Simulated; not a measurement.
# Pt2BGa3, r2SCAN: a self-consistent calculation at fixed positions

Program: an electronic-structure code (development build), plane waves with its own PAW datasets. The cell is a crystal's, with a point defect. It was generated, and needn't be a real material.

## Input

Lengths are in Å, energies in eV and positions fractional. Keys for the starting density, mixing and convergence are left out.

```yaml
crystal:
  lattice:
    - [-2.890966, 5.723489, 2.919159]
    - [2.86497, 0.011019, 2.871125]
    - [2.87806, 2.856327, -0.002071]
  atoms:
    - { symbol: Pt, position: [0.01929, 0.026329, 0.957536] }
    - { symbol: Pt, position: [0.5081, 0.504069, 0.986508] }
    - { symbol: B, position: [0.119522, 0.374196, 0.248769] }
    - { symbol: Ga, position: [0.622761, 0.879259, 0.249513] }
    - { symbol: Ga, position: [0.380209, 0.142918, 0.747086] }
    - { symbol: Ga, position: [0.878346, 0.640269, 0.737756] }
kpoints:
  mp_grid: { grid: [3, 5, 5], shift: [0.0, 0.5, 0.0] }
magnetization:
  spin_polarized: false
scf:
  occupations: { method: fermi_dirac }
  lower_state_search: "off"
hamiltonian:
  pseudopotentials: { kind: paw }
  xc: r2scan
basis:
  ecutwfc: 500
```

## Result

- Free energy: -36601.8211 eV per cell, -6100.3035 eV per atom (its zero depends on the PAW datasets)
- Energy extrapolated to zero smearing: -36601.7890 eV per cell
- Valence electrons: 78
- k-points at the start of the run: 38
- Spin: not polarised

Electrons near each atom are the smooth valence density's integral over a sphere (radii in Å: Pt 1.40, B 1.15, Ga 1.40). The spheres may overlap, only waves up to 11 Å⁻¹ are summed, and the values aren't ionic charges.

| Atom | Electrons |
|---|---|
| Pt 1 | 17.26 |
| Pt 2 | 17.40 |
| B 3 | 2.33 |
| Ga 4 | 12.32 |
| Ga 5 | 12.35 |
| Ga 6 | 12.24 |

Long-wave Fourier components of the smooth valence density, as its integral over the cell times exp(-iG·r), in electrons:

| h k l | d, Å | Re | Im |
|---|---|---|---|
| 1 0 0 | 6.671 | -6.85 | 5.52 |
| 0 1 1 | 3.463 | 6.03 | -6.02 |
| 0 1 0 | 3.459 | 5.66 | 3.79 |
| 1 0 1 | 3.446 | 5.09 | 6.74 |
| 2 0 0 | 3.336 | 24.8 | 3.95 |
| 0 0 1 | 3.319 | 22.4 | 12.2 |
| 1 1 1 | 3.316 | 22.1 | -8.11 |
| 1 -1 0 | 3.299 | 24.6 | -7.79 |
| 1 1 0 | 2.884 | -7.11 | -1.40 |
| 1 -1 -1 | 2.878 | -7.10 | -4.39 |
| 2 0 1 | 2.856 | -6.80 | -0.18 |
| 1 0 -1 | 2.651 | -6.18 | -7.85 |
| 2 1 1 | 2.640 | -4.75 | -5.61 |
| 2 -1 0 | 2.625 | -4.95 | -5.43 |

This state isn't known to be the ground state.
